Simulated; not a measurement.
# O3PbTi, r2SCAN: a self-consistent calculation at fixed positions

Program: an electronic-structure code (development build), plane waves with its own PAW datasets. The cell is strained, with displaced atoms. It was generated, and needn't be a real material.

## Input

Lengths are in Å, energies in eV and positions fractional. Keys for the starting density, mixing and convergence are left out.

```yaml
crystal:
  lattice:
    - [3.88898269, -0.01103756, -0.00435048]
    - [-0.01103756, 3.86105967, -0.01444079]
    - [-0.00460779, -0.01529491, 4.1030784]
  atoms:
    - { symbol: O, position: [0.50101502, 0.01166527, 0.61443564] }
    - { symbol: O, position: [0.00321131, 0.5004988, 0.61119849] }
    - { symbol: O, position: [0.51261338, 0.5002371, 0.13700568] }
    - { symbol: Pb, position: [2.85e-06, 0.00299314, 0.99572709] }
    - { symbol: Ti, position: [0.51329281, 0.50263262, 0.51988775] }
kpoints:
  mp_grid: { grid: [5, 5, 5], shift: [0.0, 0.0, 0.5] }
magnetization:
  spin_polarized: true
scf:
  occupations: { method: fermi_dirac }
hamiltonian:
  pseudopotentials: { kind: paw }
  xc: r2scan
basis:
  ecutwfc: 500
```

## Result

- Free energy: -16135.2736 eV per cell, -3227.0547 eV per atom (its zero depends on the PAW datasets)
- Energy extrapolated to zero smearing: -16135.2736 eV per cell
- Valence electrons: 44
- k-points at the start of the run: 63
- Spin: collinear, with every site's spin moment under 0.01 μB

Electrons near each atom are the smooth valence density's integral over a sphere (radii in Å: O 0.95, Pb 1.40, Ti 1.40). The spheres may overlap, only waves up to 11 Å⁻¹ are summed, and the values aren't ionic charges.

| Atom | Electrons |
|---|---|
| O 1 | 5.77 |
| O 2 | 5.76 |
| O 3 | 5.92 |
| Pb 4 | 11.85 |
| Ti 5 | 12.85 |

Long-wave Fourier components of the smooth valence density, as the integral over the cell of the density times exp(-iG·r), in electrons:

| h k l | d, Å | Re | Im |
|---|---|---|---|
| 0 0 1 | 4.103 | -3.70 | 4.15 |
| 1 0 0 | 3.889 | -4.30 | 1.04 |
| 0 1 0 | 3.861 | -4.36 | -0.39 |
| 1 0 -1 | 2.826 | 10.7 | -2.83 |
| 0 1 -1 | 2.822 | 10.8 | -2.67 |
| 1 0 1 | 2.819 | 11.1 | 2.22 |
| 0 1 1 | 2.801 | 11.2 | 2.64 |
| 1 -1 0 | 2.748 | 9.18 | -0.88 |
| 1 1 0 | 2.732 | 9.12 | -0.70 |
| 1 -1 1 | 2.287 | 7.56 | -6.24 |
| 1 1 -1 | 2.281 | 7.99 | 6.64 |
| 1 -1 -1 | 2.279 | 7.61 | 7.07 |
| 1 1 1 | 2.267 | 7.12 | -6.61 |
| 0 0 2 | 2.051 | 9.69 | -10.4 |

This state isn't known to be the ground state.
